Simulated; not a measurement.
# CaAu2Sb2, r2SCAN: a self-consistent calculation at fixed positions

Program: an electronic-structure code (development build), plane waves with its own PAW datasets. The cell is a known structure type with other elements put in, then strained and with its atoms displaced. It was generated, and needn't be a real material.

## Input

Lengths are in Å, energies in eV and positions fractional. Keys for the starting density, mixing and convergence are left out.

```yaml
crystal:
  lattice:
    - [0.063609, 4.835402, -0.000892]
    - [4.820294, 0.063609, 0.159834]
    - [2.257402, 2.450535, -5.341947]
  atoms:
    - { symbol: Ca, position: [0.019674, 0.030277, 0.96302] }
    - { symbol: Au, position: [0.810859, 0.251078, 0.446626] }
    - { symbol: Au, position: [0.22885, 0.754511, 0.492207] }
    - { symbol: Sb, position: [0.418176, 0.421119, 0.262727] }
    - { symbol: Sb, position: [0.668244, 0.635833, 0.734695] }
kpoints:
  mp_grid: { grid: [4, 4, 4], shift: [0.0, 0.5, 0.0] }
magnetization:
  spin_polarized: false
scf:
  occupations: { method: fermi_dirac }
  lower_state_search: "off"
hamiltonian:
  pseudopotentials: { kind: paw }
  xc: r2scan
basis:
  ecutwfc: 500
```

## Result

- Free energy: -41148.2510 eV per cell, -8229.6502 eV per atom (its zero depends on the PAW datasets)
- Energy extrapolated to zero smearing: -41148.2322 eV per cell
- Valence electrons: 78
- k-points at the start of the run: 32
- Spin: not polarised

Electrons near each atom are the smooth valence density's integral over a sphere (radii in Å: Ca 1.40, Au 1.40, Sb 1.40). The spheres may overlap, only waves up to 11 Å⁻¹ are summed, and the values aren't ionic charges.

| Atom | Electrons |
|---|---|
| Ca 1 | 8.26 |
| Au 2 | 17.97 |
| Au 3 | 18.09 |
| Sb 4 | 13.34 |
| Sb 5 | 13.22 |

Long-wave Fourier components of the smooth valence density, as its integral over the cell times exp(-iG·r), in electrons:

| h k l | d, Å | Re | Im |
|---|---|---|---|
| 0 0 1 | 5.412 | -26.1 | -4.34 |
| 0 1 0 | 4.510 | -10.4 | 1.83 |
| 1 0 1 | 4.417 | -10.5 | 4.35 |
| 1 0 0 | 4.411 | -0.88 | 2.54 |
| 0 1 1 | 4.291 | -9.80 | 1.60 |
| 1 1 1 | 3.456 | -2.51 | -10.1 |
| 1 -1 0 | 3.366 | 0.39 | 1.31 |
| 0 1 -1 | 2.984 | 20.1 | -5.14 |
| 1 1 0 | 2.977 | 29.4 | -5.74 |
| 1 -1 1 | 2.922 | 28.3 | 3.50 |
| 1 0 2 | 2.894 | 18.0 | -1.91 |
| 1 0 -1 | 2.889 | 9.26 | -2.68 |
| 1 1 2 | 2.853 | 22.5 | 8.26 |
| 1 -1 -1 | 2.798 | 21.1 | -6.46 |

This state isn't known to be the ground state.
